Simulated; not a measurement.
# Li8Br4F4, r2SCAN: a self-consistent calculation at fixed positions

Program: an electronic-structure code (development build), plane waves with its own PAW datasets. The cell is a known structure type with other elements put in, then strained and with its atoms displaced. It was generated, and needn't be a real material.

## Input

Lengths are in Å, energies in eV and positions fractional. Keys for the starting density, mixing and convergence are left out.

```yaml
crystal:
  lattice:
    - [6.104718, -0.054669, 0.04169]
    - [-0.054598, 6.236896, 0.12079]
    - [0.054879, 0.158937, 8.092091]
  atoms:
    - { symbol: Li, position: [0.757793, 0.256311, 0.690902] }
    - { symbol: Li, position: [0.291085, 0.748068, 0.666916] }
    - { symbol: Li, position: [0.238838, 0.246091, 0.676277] }
    - { symbol: Li, position: [0.721437, 0.74325, 0.653873] }
    - { symbol: Li, position: [0.209867, 0.724369, 0.152721] }
    - { symbol: Li, position: [0.749539, 0.223829, 0.15865] }
    - { symbol: Li, position: [0.772567, 0.75695, 0.154063] }
    - { symbol: Li, position: [0.254516, 0.259037, 0.172553] }
    - { symbol: Br, position: [0.981685, 0.025056, 0.500138] }
    - { symbol: Br, position: [0.489696, 0.49805, 0.496861] }
    - { symbol: Br, position: [0.521343, 0.47993, 0.030928] }
    - { symbol: Br, position: [0.995474, 0.014523, 0.973747] }
    - { symbol: F, position: [0.015686, 0.49522, 0.266997] }
    - { symbol: F, position: [0.475304, 0.025509, 0.255616] }
    - { symbol: F, position: [0.524083, 0.984979, 0.749117] }
    - { symbol: F, position: [0.00736, 0.503954, 0.754827] }
kpoints:
  mp_grid: { grid: [3, 3, 3], shift: [0.0, 0.0, 0.0] }
magnetization:
  spin_polarized: false
scf:
  occupations: { method: fermi_dirac }
  lower_state_search: "off"
hamiltonian:
  pseudopotentials: { kind: paw }
  xc: r2scan
basis:
  ecutwfc: 500
```

## Result

- Free energy: -16073.9403 eV per cell, -1004.6213 eV per atom (its zero depends on the PAW datasets)
- Energy extrapolated to zero smearing: -16073.9403 eV per cell
- Valence electrons: 80
- k-points at the start of the run: 14
- Spin: not polarised

Electrons near each atom are the smooth valence density's integral over a sphere (radii in Å: Li 1.40, Br 1.40, F 0.96). The spheres may overlap, only waves up to 11 Å⁻¹ are summed, and the values aren't ionic charges.

| Atom | Electrons |
|---|---|
| Li 1 | 2.55 |
| Li 2 | 2.56 |
| Li 3 | 2.52 |
| Li 4 | 2.64 |
| Li 5 | 2.58 |
| Li 6 | 2.69 |
| Li 7 | 2.50 |
| Li 8 | 2.71 |
| Br 9 | 6.14 |
| Br 10 | 6.16 |
| Br 11 | 6.19 |
| Br 12 | 6.15 |
| F 13 | 6.68 |
| F 14 | 6.68 |
| F 15 | 6.69 |
| F 16 | 6.68 |

Long-wave Fourier components of the smooth valence density, as its integral over the cell times exp(-iG·r), in electrons:

| h k l | d, Å | Re | Im |
|---|---|---|---|
| 0 0 1 | 8.087 | -0.41 | 0.11 |
| 0 1 0 | 6.233 | -0.35 | -2.77 |
| 1 0 0 | 6.104 | 0.23 | 0.32 |
| 0 1 1 | 5.033 | -1.63 | 1.36 |
| 1 0 1 | 4.905 | -1.68 | 1.66 |
| 0 1 -1 | 4.846 | 2.43 | -2.26 |
| 1 0 -1 | 4.839 | 3.06 | 0.06 |
| 1 -1 0 | 4.401 | -6.68 | 2.41 |
| 1 1 0 | 4.322 | -7.29 | 1.56 |
| 0 0 2 | 4.043 | -15.8 | -12.5 |
| 1 -1 -1 | 3.894 | 4.04 | -1.90 |
| 1 1 1 | 3.872 | 3.22 | 1.32 |
| 1 -1 1 | 3.837 | -3.85 | -3.04 |
| 1 1 -1 | 3.754 | -1.26 | 0.99 |

This state isn't known to be the ground state.
